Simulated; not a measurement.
# Th6Ga4, a composed functional: a self-consistent calculation at fixed positions

Program: an electronic-structure code (development build), plane waves with its own PAW datasets. The cell is a known structure type with other elements put in, then strained and with its atoms displaced. It was generated, and needn't be a real material.

## Input

Lengths are in Å, energies in eV and positions fractional. Keys for the starting density, mixing and convergence are left out.

```yaml
crystal:
  lattice:
    - [8.532655, -0.163468, 0.037981]
    - [-0.163468, 8.360047, -0.048116]
    - [0.019081, -0.024173, 4.150586]
  atoms:
    - { symbol: Th, position: [0.051309, 0.009734, 0.98529] }
    - { symbol: Th, position: [0.476069, 0.508512, 0.007661] }
    - { symbol: Th, position: [0.192152, 0.679196, 0.49665] }
    - { symbol: Th, position: [0.320265, 0.18535, 0.550302] }
    - { symbol: Th, position: [0.803427, 0.326023, 0.458392] }
    - { symbol: Th, position: [0.667247, 0.804342, 0.491662] }
    - { symbol: Ga, position: [0.347304, 0.870805, 0.981013] }
    - { symbol: Ga, position: [0.088264, 0.372094, 0.065059] }
    - { symbol: Ga, position: [0.609875, 0.111839, 0.963759] }
    - { symbol: Ga, position: [0.873334, 0.617949, 0.984894] }
kpoints:
  mp_grid: { grid: [2, 2, 4], shift: [0.5, 0.5, 0.0] }
magnetization:
  spin_polarized: false
scf:
  occupations: { method: fermi_dirac }
  lower_state_search: "off"
hamiltonian:
  pseudopotentials: { kind: paw }
  xc: { exchange: r2scan, correlation: pbe }
basis:
  ecutwfc: 500
```

## Result

- Free energy: -94615.2851 eV per cell, -9461.5285 eV per atom (its zero depends on the PAW datasets)
- Energy extrapolated to zero smearing: -94615.0969 eV per cell
- Valence electrons: 124
- k-points at the start of the run: 8
- Spin: not polarised

Electrons near each atom are the smooth valence density's integral over a sphere (radii in Å: Th 1.40, Ga 1.40). The spheres may overlap, only waves up to 11 Å⁻¹ are summed, and the values aren't ionic charges.

| Atom | Electrons |
|---|---|
| Th 1 | 8.53 |
| Th 2 | 8.51 |
| Th 3 | 8.49 |
| Th 4 | 8.50 |
| Th 5 | 8.43 |
| Th 6 | 8.40 |
| Ga 7 | 12.29 |
| Ga 8 | 12.12 |
| Ga 9 | 12.00 |
| Ga 10 | 12.02 |

Long-wave Fourier components of the smooth valence density, as its integral over the cell times exp(-iG·r), in electrons:

| h k l | d, Å | Re | Im |
|---|---|---|---|
| 1 0 0 | 8.528 | -0.37 | -5.05 |
| 0 1 0 | 8.355 | -1.42 | 0.75 |
| 1 -1 0 | 6.087 | -15.1 | -3.13 |
| 1 1 0 | 5.856 | -11.3 | -7.21 |
| 2 0 0 | 4.264 | -3.13 | -2.23 |
| 0 2 0 | 4.178 | -2.63 | -1.75 |
| 0 0 1 | 4.150 | 29.2 | 0.59 |
| 2 -1 0 | 3.859 | 8.87 | -0.83 |
| 1 -2 0 | 3.810 | -11.6 | -3.73 |
| 1 0 1 | 3.745 | 2.52 | -7.77 |
| 2 1 0 | 3.740 | -16.1 | -13.7 |
| 0 1 -1 | 3.734 | 3.73 | -6.42 |
| 1 0 -1 | 3.719 | 2.74 | 3.55 |
| 0 1 1 | 3.700 | -0.74 | 7.14 |

This state isn't known to be the ground state.
